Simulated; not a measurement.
# I6HfRb2, r2SCANh: a self-consistent calculation at fixed positions

Program: an electronic-structure code (development build), plane waves with its own PAW datasets. The cell is a known structure type with other elements put in, at an estimated volume. It was generated, and needn't be a real material.

## Input

Lengths are in Å, energies in eV and positions fractional. Keys for the starting density, mixing and convergence are left out.

```yaml
crystal:
  lattice:
    - [0.0, 5.806629, 5.806629]
    - [5.806629, 0.0, 5.806629]
    - [5.806629, 5.806629, 0.0]
  atoms:
    - { symbol: I, position: [0.7563, 0.2437, 0.2437] }
    - { symbol: I, position: [0.2437, 0.7563, 0.2437] }
    - { symbol: I, position: [0.2437, 0.7563, 0.7563] }
    - { symbol: I, position: [0.7563, 0.2437, 0.7563] }
    - { symbol: I, position: [0.2437, 0.2437, 0.7563] }
    - { symbol: I, position: [0.7563, 0.7563, 0.2437] }
    - { symbol: Hf, position: [0.0, 0.0, 0.0] }
    - { symbol: Rb, position: [0.25, 0.25, 0.25] }
    - { symbol: Rb, position: [0.75, 0.75, 0.75] }
kpoints:
  mp_grid: { grid: [2, 2, 2], shift: [0, 0, 0] }
magnetization:
  spin_polarized: false
scf:
  occupations: { method: fermi_dirac }
hamiltonian:
  pseudopotentials: { kind: paw }
  xc: r2scanh
basis:
  ecutwfc: 500
```

## Result

The hybrid ran on the mesh above. Its free energy and density were then corrected to a 3×3×3 mesh, by adding the change that an r2SCAN run showed between the two meshes.

- Free energy: -67468.2235 eV per cell, -7496.4693 eV per atom (its zero depends on the PAW datasets)
- Valence electrons: 146
- k-points at the start of the run: 3
- Spin: not polarised

Electrons near each atom are the smooth valence density's integral over a sphere (radii in Å: I 1.40, Hf 1.40, Rb 1.40). The spheres may overlap, only waves up to 11 Å⁻¹ are summed, and the values aren't ionic charges.

| Atom | Electrons |
|---|---|
| I 1 | 15.16 |
| I 2 | 15.16 |
| I 3 | 15.16 |
| I 4 | 15.16 |
| I 5 | 15.16 |
| I 6 | 15.16 |
| Hf 7 | 23.74 |
| Rb 8 | 7.43 |
| Rb 9 | 7.43 |

Long-wave Fourier components of the smooth valence density, as its integral over the cell times exp(-iG·r), in electrons:

| h k l | d, Å | Re | Im |
|---|---|---|---|
| 0 0 1 | 6.705 | 27.0 | 0.00 |
| 0 1 0 | 6.705 | 27.0 | 0.00 |
| 1 0 0 | 6.705 | 27.0 | 0.00 |
| 1 1 1 | 6.705 | 27.0 | 0.00 |
| 0 1 1 | 5.807 | 38.1 | 0.00 |
| 1 0 1 | 5.807 | 38.1 | 0.00 |
| 1 1 0 | 5.807 | 38.1 | 0.00 |
| 1 2 1 | 4.106 | 6.36 | 0.00 |
| 2 1 1 | 4.106 | 6.36 | 0.00 |
| 0 1 -1 | 4.106 | 6.36 | 0.00 |
| 1 0 -1 | 4.106 | 6.36 | 0.00 |
| 1 1 2 | 4.106 | 6.36 | 0.00 |
| 1 -1 0 | 4.106 | 6.36 | 0.00 |
| 0 1 2 | 3.502 | 17.9 | 0.00 |

This state isn't known to be the ground state.
